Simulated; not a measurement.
# WTe3, HSE06: a self-consistent calculation at fixed positions

Program: an electronic-structure code (development build), plane waves with its own PAW datasets. The cell is a known structure type with other elements put in, at an estimated volume. It was generated, and needn't be a real material.

## Input

Lengths are in Å, energies in eV and positions fractional. Keys for the starting density, mixing and convergence are left out.

```yaml
crystal:
  lattice:
    - [4.87397067, 0.0, 0.0]
    - [0.0, 4.87397067, 0.0]
    - [0.0, 0.0, 4.87397067]
  atoms:
    - { symbol: W, position: [0.0, 0.0, 0.0], spin: 1.0 }
    - { symbol: Te, position: [0.0, 0.5, 0.5], spin: 0.0 }
    - { symbol: Te, position: [0.5, 0.0, 0.5], spin: 0.0 }
    - { symbol: Te, position: [0.5, 0.5, 0.0], spin: 0.0 }
kpoints:
  mp_grid: { grid: [2, 2, 2], shift: [0, 0, 0] }
magnetization:
  spin_polarized: true
scf:
  occupations: { method: fermi_dirac, width: 0.0815 }
hamiltonian:
  pseudopotentials: { kind: paw }
  xc: hse06
basis:
  ecutwfc: 420
```

## Result

The hybrid ran on the mesh above. Its free energy and density were then corrected to a 4×4×4 mesh, by adding the change that a PBE run showed between the two meshes.

- Free energy: -31333.3961 eV per cell, -7833.3490 eV per atom (its zero depends on the PAW datasets)
- Valence electrons: 62
- k-points at the start of the run: 4
- Spin: collinear
- Total spin moment of the cell: about 2.5 μB

Electrons near each atom are the smooth valence density's integral over a sphere (radii in Å: W 1.40, Te 1.40). The spheres may overlap, only waves up to 11 Å⁻¹ are summed, and the values aren't ionic charges. The spin moments are the program's own, from other spheres that don't overlap.

| Atom | Electrons | Spin moment, μB |
|---|---|---|
| W 1 | 11.82 | 3.34 |
| Te 2 | 13.87 | -0.17 |
| Te 3 | 13.87 | -0.17 |
| Te 4 | 13.87 | -0.17 |

Long-wave Fourier components of the smooth valence density, as its integral over the cell times exp(-iG·r), in electrons:

| h k l | d, Å | Re | Im |
|---|---|---|---|
| 0 0 1 | 4.874 | -2.07 | 0.00 |
| 0 1 0 | 4.874 | -2.07 | 0.00 |
| 1 0 0 | 4.874 | -2.07 | 0.00 |
| 0 1 1 | 3.446 | -2.09 | 0.00 |
| 0 1 -1 | 3.446 | -2.09 | 0.00 |
| 1 0 1 | 3.446 | -2.09 | 0.00 |
| 1 0 -1 | 3.446 | -2.09 | 0.00 |
| 1 1 0 | 3.446 | -2.09 | 0.00 |
| 1 -1 0 | 3.446 | -2.09 | 0.00 |
| 1 1 1 | 2.814 | 33.0 | 0.00 |
| 1 1 -1 | 2.814 | 33.0 | 0.00 |
| 1 -1 1 | 2.814 | 33.0 | 0.00 |
| 1 -1 -1 | 2.814 | 33.0 | 0.00 |
| 0 0 2 | 2.437 | 28.3 | 0.00 |

This state isn't known to be the ground state.
